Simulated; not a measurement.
# Y2B12, a composed functional: a self-consistent calculation at fixed positions

Program: an electronic-structure code (development build), plane waves with its own PAW datasets. The cell is a slab in vacuum. It was generated, and needn't be a real material.

## Input

Lengths are in Å, energies in eV and positions fractional. Keys for the starting density, mixing and convergence are left out.

```yaml
crystal:
  lattice:
    - [4.069931, 0.0, 0.0]
    - [-0.043131, 4.127382, 0.0]
    - [0.0, 0.0, 24.06016189]
  atoms:
    - { symbol: "Y", position: [0.003022, 0.987244, 0.43878685] }
    - { symbol: "Y", position: [0.014117, 0.971675, 0.61190512] }
    - { symbol: B, position: [0.506908, 0.201417, 0.35328108] }
    - { symbol: B, position: [0.503443, 0.187382, 0.52605088] }
    - { symbol: B, position: [0.49351, 0.788415, 0.35394469] }
    - { symbol: B, position: [0.510204, 0.778537, 0.52612209] }
    - { symbol: B, position: [0.500058, 0.492592, 0.47427032] }
    - { symbol: B, position: [0.513031, 0.480628, 0.64671892] }
    - { symbol: B, position: [0.494096, 0.49754, 0.40287612] }
    - { symbol: B, position: [0.50908, 0.485535, 0.57582546] }
    - { symbol: B, position: [0.211492, 0.49277, 0.35385076] }
    - { symbol: B, position: [0.208303, 0.483766, 0.5251691] }
    - { symbol: B, position: [0.796194, 0.502394, 0.3535841] }
    - { symbol: B, position: [0.788931, 0.481, 0.52668722] }
kpoints:
  mp_grid: { grid: [5, 4, 1], shift: [0.0, 0.5, 0.0] }
magnetization:
  spin_polarized: false
scf:
  occupations: { method: fermi_dirac }
  lower_state_search: "off"
hamiltonian:
  pseudopotentials: { kind: paw }
  xc:
    exchange: { pbe: { weight: 1.0, kappa: 0.659, mu: 0.1618 } }
    correlation: pbe
efield:
  axis: 3
  dipole_correction: true
basis:
  ecutwfc: 420
```

## Result

- Free energy: -9460.4990 eV per cell, -675.7499 eV per atom (its zero depends on the PAW datasets)
- Energy extrapolated to zero smearing: -9460.4182 eV per cell
- Valence electrons: 58
- k-points at the start of the run: 10
- Spin: not polarised

Electrons near each atom are the smooth valence density's integral over a sphere (radii in Å: Y 1.40, B 1.15). The spheres may overlap, only waves up to 11 Å⁻¹ are summed, and the values aren't ionic charges.

| Atom | Electrons |
|---|---|
| Y 1 | 8.68 |
| Y 2 | 8.66 |
| B 3 | 3.34 |
| B 4 | 3.66 |
| B 5 | 3.40 |
| B 6 | 3.71 |
| B 7 | 3.60 |
| B 8 | 2.43 |
| B 9 | 3.71 |
| B 10 | 3.73 |
| B 11 | 3.44 |
| B 12 | 3.65 |
| B 13 | 3.34 |
| B 14 | 3.80 |

Long-wave Fourier components of the smooth valence density, as its integral over the cell times exp(-iG·r), in electrons:

| h k l | d, Å | Re | Im |
|---|---|---|---|
| 0 0 1 | 24.060 | -46.9 | -3.02 |
| 0 0 2 | 12.030 | 21.4 | 2.89 |
| 0 0 3 | 8.020 | 1.97 | 0.28 |
| 0 0 4 | 6.015 | -11.3 | -3.21 |
| 0 0 5 | 4.812 | 7.33 | 2.89 |
| 0 1 0 | 4.127 | -0.12 | 0.89 |
| 1 0 0 | 4.070 | -0.18 | -0.38 |
| 0 1 1 | 4.068 | -0.66 | 1.79 |
| 0 1 -1 | 4.068 | -0.06 | -3.19 |
| 1 0 1 | 4.013 | -0.25 | 2.79 |
| 1 0 -1 | 4.013 | -0.34 | -2.23 |
| 0 0 6 | 4.010 | 0.97 | 0.36 |
| 0 1 2 | 3.904 | 1.25 | -2.41 |
| 0 1 -2 | 3.904 | 0.46 | 2.77 |

This state isn't known to be the ground state.
